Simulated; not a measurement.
# RuCoO2, HSE06: a self-consistent calculation at fixed positions

Program: an electronic-structure code (development build), plane waves with its own PAW datasets. The cell is a known structure type with other elements put in, then strained and with its atoms displaced. It was generated, and needn't be a real material.

## Input

Lengths are in Å, energies in eV and positions fractional. Keys for the starting density, mixing and convergence are left out.

```yaml
crystal:
  lattice:
    - [1.424937, 2.460758, -0.001389]
    - [-1.429034, 2.463123, -0.001894]
    - [0.002422, -1.645264, 5.970416]
  atoms:
    - { symbol: Ru, position: [0.969034, 0.967473, 0.983436], spin: 2.0 }
    - { symbol: Co, position: [0.507522, 0.490618, 0.486746], spin: 3.0 }
    - { symbol: O, position: [0.144974, 0.114859, 0.356925] }
    - { symbol: O, position: [0.865459, 0.887748, 0.65646] }
kpoints:
  mp_grid: { grid: [7, 7, 3], shift: [0, 0, 0] }
magnetization:
  spin_polarized: true
scf:
  occupations: { method: fermi_dirac, width: 0.0108 }
hamiltonian:
  pseudopotentials: { kind: paw }
  xc: hse06
basis:
  ecutwfc: 420
```

## Result

- Free energy: -12136.7627 eV per cell, -3034.1907 eV per atom (its zero depends on the PAW datasets)
- Energy extrapolated to zero smearing: -12136.7627 eV per cell
- Valence electrons: 45
- k-points at the start of the run: 74
- Spin: collinear
- Total spin moment of the cell: about 1.5 μB

Electrons near each atom are the smooth valence density's integral over a sphere (radii in Å: Ru 1.40, Co 1.39, O 0.95). The spheres may overlap, only waves up to 11 Å⁻¹ are summed, and the values aren't ionic charges. The spin moments are the program's own, from other spheres that don't overlap.

| Atom | Electrons | Spin moment, μB |
|---|---|---|
| Ru 1 | 15.00 | 1.07 |
| Co 2 | 18.34 | 0.01 |
| O 3 | 5.87 | 0.01 |
| O 4 | 5.81 | 0.03 |

Long-wave Fourier components of the smooth valence density, as its integral over the cell times exp(-iG·r), in electrons:

| h k l | d, Å | Re | Im |
|---|---|---|---|
| 0 0 1 | 5.969 | -8.17 | 0.43 |
| 0 0 2 | 2.985 | 19.0 | 4.28 |
| 0 1 0 | 2.447 | 2.07 | 0.82 |
| 1 0 0 | 2.444 | 1.21 | 1.82 |
| 1 1 -1 | 2.439 | 2.39 | 3.01 |
| 0 1 -1 | 2.382 | 18.8 | 0.49 |
| 1 0 -1 | 2.379 | 20.0 | -0.74 |
| 1 1 0 | 2.373 | 17.5 | 2.96 |
| 0 1 1 | 2.162 | 9.75 | 3.76 |
| 1 0 1 | 2.161 | 9.72 | 2.79 |
| 1 1 -2 | 2.159 | 10.1 | -0.64 |
| 0 1 -2 | 2.035 | -8.98 | 0.60 |
| 1 0 -2 | 2.032 | -9.25 | 1.67 |
| 1 1 1 | 2.028 | -9.34 | 2.35 |

This state isn't known to be the ground state. A hybrid can settle in a wrong state on a partly filled d or f shell, so these values are doubtful.
